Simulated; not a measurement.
# ScV2O8K3, r2SCAN: a self-consistent calculation at fixed positions

Program: an electronic-structure code (development build), plane waves with its own PAW datasets. The cell matches entry 4331324 of the Crystallography Open Database, at 1.046 times its volume per atom.

## Input

Lengths are in Å, energies in eV and positions fractional. Keys for the starting density, mixing and convergence are left out.

```yaml
crystal:
  lattice:
    - [5.849963, 0.0, 0.0]
    - [-2.924981, 5.066219, 0.0]
    - [0.0, 0.0, 7.586337]
  atoms:
    - { symbol: Sc, position: [0.0, 0.0, 0.5] }
    - { symbol: V, position: [0.6667, 0.3333, 0.74601] }
    - { symbol: V, position: [0.3333, 0.6667, 0.25399] }
    - { symbol: O, position: [0.6667, 0.3333, 0.965] }
    - { symbol: O, position: [0.3333, 0.6667, 0.035] }
    - { symbol: O, position: [0.3402, 0.17011, 0.6665] }
    - { symbol: O, position: [0.82989, 0.17009, 0.6665] }
    - { symbol: O, position: [0.82991, 0.6598, 0.6665] }
    - { symbol: O, position: [0.17011, 0.3402, 0.3335] }
    - { symbol: O, position: [0.17009, 0.82989, 0.3335] }
    - { symbol: O, position: [0.6598, 0.82991, 0.3335] }
    - { symbol: K, position: [0.6667, 0.3333, 0.31028] }
    - { symbol: K, position: [0.3333, 0.6667, 0.68972] }
    - { symbol: K, position: [0.0, 0.0, 0.0] }
kpoints:
  mp_grid: { grid: [4, 4, 3], shift: [0.0, 0.0, 0.5] }
magnetization:
  spin_polarized: false
scf:
  occupations: { method: cold, width: 0.1866 }
  lower_state_search: "off"
hamiltonian:
  pseudopotentials: { kind: paw }
  xc: r2scan
basis:
  ecutwfc: 500
```

## Result

- Free energy: -17168.8714 eV per cell, -1226.3480 eV per atom (its zero depends on the PAW datasets)
- Energy extrapolated to zero smearing: -17168.8714 eV per cell
- Valence electrons: 112
- k-points at the start of the run: 17
- Spin: not polarised

Electrons near each atom are the smooth valence density's integral over a sphere (radii in Å: Sc 1.40, V 1.40, O 0.95, K 1.40). The spheres may overlap, only waves up to 11 Å⁻¹ are summed, and the values aren't ionic charges.

| Atom | Electrons |
|---|---|
| Sc 1 | 9.75 |
| V 2 | 14.52 |
| V 3 | 14.52 |
| O 4 | 5.70 |
| O 5 | 5.70 |
| O 6 | 5.73 |
| O 7 | 5.73 |
| O 8 | 5.73 |
| O 9 | 5.73 |
| O 10 | 5.73 |
| O 11 | 5.73 |
| K 12 | 7.85 |
| K 13 | 7.85 |
| K 14 | 7.79 |

Long-wave Fourier components of the smooth valence density, as its integral over the cell times exp(-iG·r), in electrons:

| h k l | d, Å | Re | Im |
|---|---|---|---|
| 0 0 1 | 7.586 | -14.4 | 0.00 |
| 1 0 0 | 5.066 | -2.91 | 0.00 |
| 0 1 0 | 5.066 | -2.91 | 0.00 |
| 1 -1 0 | 5.066 | -2.93 | 0.00 |
| 1 0 1 | 4.213 | -23.3 | 0.00 |
| 1 0 -1 | 4.213 | 10.9 | 0.00 |
| 0 1 1 | 4.213 | 10.9 | 0.00 |
| 0 1 -1 | 4.213 | -23.3 | 0.00 |
| 1 -1 1 | 4.213 | 10.9 | 0.00 |
| 1 -1 -1 | 4.213 | -23.3 | 0.00 |
| 0 0 2 | 3.793 | -20.1 | 0.00 |
| 1 0 2 | 3.036 | 15.6 | 0.00 |
| 1 0 -2 | 3.036 | 18.7 | 0.00 |
| 0 1 2 | 3.036 | 18.7 | 0.00 |

This state isn't known to be the ground state.
